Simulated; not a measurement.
# VNaO2, a composed functional: a self-consistent calculation at fixed positions

Program: an electronic-structure code (development build), plane waves with its own PAW datasets. The cell is a known structure type with other elements put in, at an estimated volume. It was generated, and needn't be a real material.

## Input

Lengths are in Å, energies in eV and positions fractional. Keys for the starting density, mixing and convergence are left out.

```yaml
crystal:
  lattice:
    - [1.511727, 2.618387, 0.0]
    - [-1.511727, 2.618387, 0.0]
    - [0.0, -1.745588, 5.506835]
  atoms:
    - { symbol: V, position: [0.5, 0.5, 0.5], spin: 2.0 }
    - { symbol: Na, position: [0.0, 0.0, 0.0] }
    - { symbol: O, position: [0.235, 0.235, 0.705] }
    - { symbol: O, position: [0.765, 0.765, 0.295] }
kpoints:
  mp_grid: { grid: [7, 7, 3], shift: [0, 0, 0] }
magnetization:
  spin_polarized: true
scf:
  occupations: { method: fermi_dirac }
hamiltonian:
  pseudopotentials: { kind: paw }
  xc: { preset: r2scan0, exx: 0.068 }
basis:
  ecutwfc: 500
```

## Result

- Free energy: -5546.4847 eV per cell, -1386.6212 eV per atom (its zero depends on the PAW datasets)
- Energy extrapolated to zero smearing: -5546.4845 eV per cell
- Valence electrons: 34
- k-points at the start of the run: 44
- Spin: collinear
- Total spin moment of the cell: about 2.0 μB

Electrons near each atom are the smooth valence density's integral over a sphere (radii in Å: V 1.40, Na 1.40, O 0.95). The spheres may overlap, only waves up to 11 Å⁻¹ are summed, and the values aren't ionic charges. The spin moments are the program's own, from other spheres that don't overlap.

| Atom | Electrons | Spin moment, μB |
|---|---|---|
| V 1 | 12.46 | 1.59 |
| Na 2 | 8.48 | 0.00 |
| O 3 | 5.75 | 0.02 |
| O 4 | 5.75 | 0.02 |

Long-wave Fourier components of the smooth valence density, as its integral over the cell times exp(-iG·r), in electrons:

| h k l | d, Å | Re | Im |
|---|---|---|---|
| 0 0 1 | 5.507 | -6.16 | 0.00 |
| 0 0 2 | 2.753 | 6.93 | 0.00 |
| 1 1 -1 | 2.586 | -0.30 | 0.00 |
| 0 1 0 | 2.586 | -0.30 | 0.00 |
| 1 0 0 | 2.586 | -0.30 | 0.00 |
| 1 0 -1 | 2.496 | 5.53 | 0.00 |
| 1 1 0 | 2.496 | 5.53 | 0.00 |
| 0 1 -1 | 2.496 | 5.53 | 0.00 |
| 1 0 1 | 2.211 | 18.6 | 0.00 |
| 1 1 -2 | 2.211 | 18.6 | 0.00 |
| 0 1 1 | 2.211 | 18.6 | 0.00 |
| 1 1 1 | 2.052 | 2.33 | 0.00 |
| 0 1 -2 | 2.052 | 2.33 | 0.00 |
| 1 0 -2 | 2.052 | 2.33 | 0.00 |

This state isn't known to be the ground state. A hybrid can settle in a wrong state on a partly filled d or f shell, so these values are doubtful.
